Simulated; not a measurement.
# Sr3V2O8, r2SCAN: a self-consistent calculation at fixed positions

Program: an electronic-structure code (development build), plane waves with its own PAW datasets. The cell is strained, with displaced atoms. It was generated, and needn't be a real material.

## Input

Lengths are in Å, energies in eV and positions fractional. Keys for the starting density, mixing and convergence are left out.

```yaml
crystal:
  lattice:
    - [2.88264573, 1.59758159, 6.89373448]
    - [-2.85560056, 1.60141754, 6.88145957]
    - [0.01684462, -3.30890673, 6.91421737]
  atoms:
    - { symbol: Sr, position: [0.00149409, 0.99002534, 0.00414766] }
    - { symbol: Sr, position: [0.81703454, 0.78534833, 0.79712911] }
    - { symbol: Sr, position: [0.22794511, 0.19458612, 0.17345841] }
    - { symbol: V, position: [0.57450424, 0.60790694, 0.60139512] }
    - { symbol: V, position: [0.42874552, 0.42316536, 0.36380233] }
    - { symbol: O, position: [0.67601871, 0.66687058, 0.68621] }
    - { symbol: O, position: [0.31664017, 0.34323453, 0.31860178] }
    - { symbol: O, position: [0.71965893, 0.24776571, 0.73200696] }
    - { symbol: O, position: [0.71754573, 0.74811333, 0.24218242] }
    - { symbol: O, position: [0.22202585, 0.74816193, 0.72753357] }
    - { symbol: O, position: [0.28726751, 0.74528127, 0.26377926] }
    - { symbol: O, position: [0.76043252, 0.25630919, 0.2890362] }
    - { symbol: O, position: [0.28128638, 0.24719602, 0.76673118] }
kpoints:
  mp_grid: { grid: [4, 4, 4], shift: [0.0, 0.0, 0.0] }
magnetization:
  spin_polarized: false
scf:
  occupations: { method: cold, width: 0.0327 }
  lower_state_search: "off"
hamiltonian:
  pseudopotentials: { kind: paw }
  xc: r2scan
basis:
  ecutwfc: 500
```

## Result

- Free energy: -21066.2787 eV per cell, -1620.4830 eV per atom (its zero depends on the PAW datasets)
- Energy extrapolated to zero smearing: -21066.2787 eV per cell
- Valence electrons: 104
- k-points at the start of the run: 36
- Spin: not polarised

Electrons near each atom are the smooth valence density's integral over a sphere (radii in Å: Sr 1.40, V 1.40, O 0.95). The spheres may overlap, only waves up to 11 Å⁻¹ are summed, and the values aren't ionic charges.

| Atom | Electrons |
|---|---|
| Sr 1 | 7.96 |
| Sr 2 | 7.97 |
| Sr 3 | 7.97 |
| V 4 | 14.76 |
| V 5 | 15.46 |
| O 6 | 5.71 |
| O 7 | 5.76 |
| O 8 | 5.71 |
| O 9 | 5.74 |
| O 10 | 5.76 |
| O 11 | 5.90 |
| O 12 | 5.80 |
| O 13 | 5.64 |

Long-wave Fourier components of the smooth valence density, as its integral over the cell times exp(-iG·r), in electrons:

| h k l | d, Å | Re | Im |
|---|---|---|---|
| 1 1 1 | 6.896 | 0.72 | -0.23 |
| 1 0 0 | 4.813 | -15.9 | -0.45 |
| 0 1 0 | 4.810 | -12.6 | 2.41 |
| 0 0 1 | 4.787 | -9.82 | -1.09 |
| 1 0 1 | 4.486 | 6.92 | 0.76 |
| 0 1 1 | 4.469 | 6.33 | -0.08 |
| 1 1 0 | 4.416 | 10.3 | 0.46 |
| 1 1 2 | 3.579 | -17.6 | -1.37 |
| 2 1 1 | 3.573 | -13.6 | 0.27 |
| 1 2 1 | 3.562 | -17.1 | 2.80 |
| 2 2 2 | 3.448 | -22.1 | 0.02 |
| 2 1 2 | 3.191 | 19.0 | 1.57 |
| 1 2 2 | 3.178 | 23.2 | 2.18 |
| 2 2 1 | 3.147 | 19.5 | -1.81 |

This state isn't known to be the ground state.
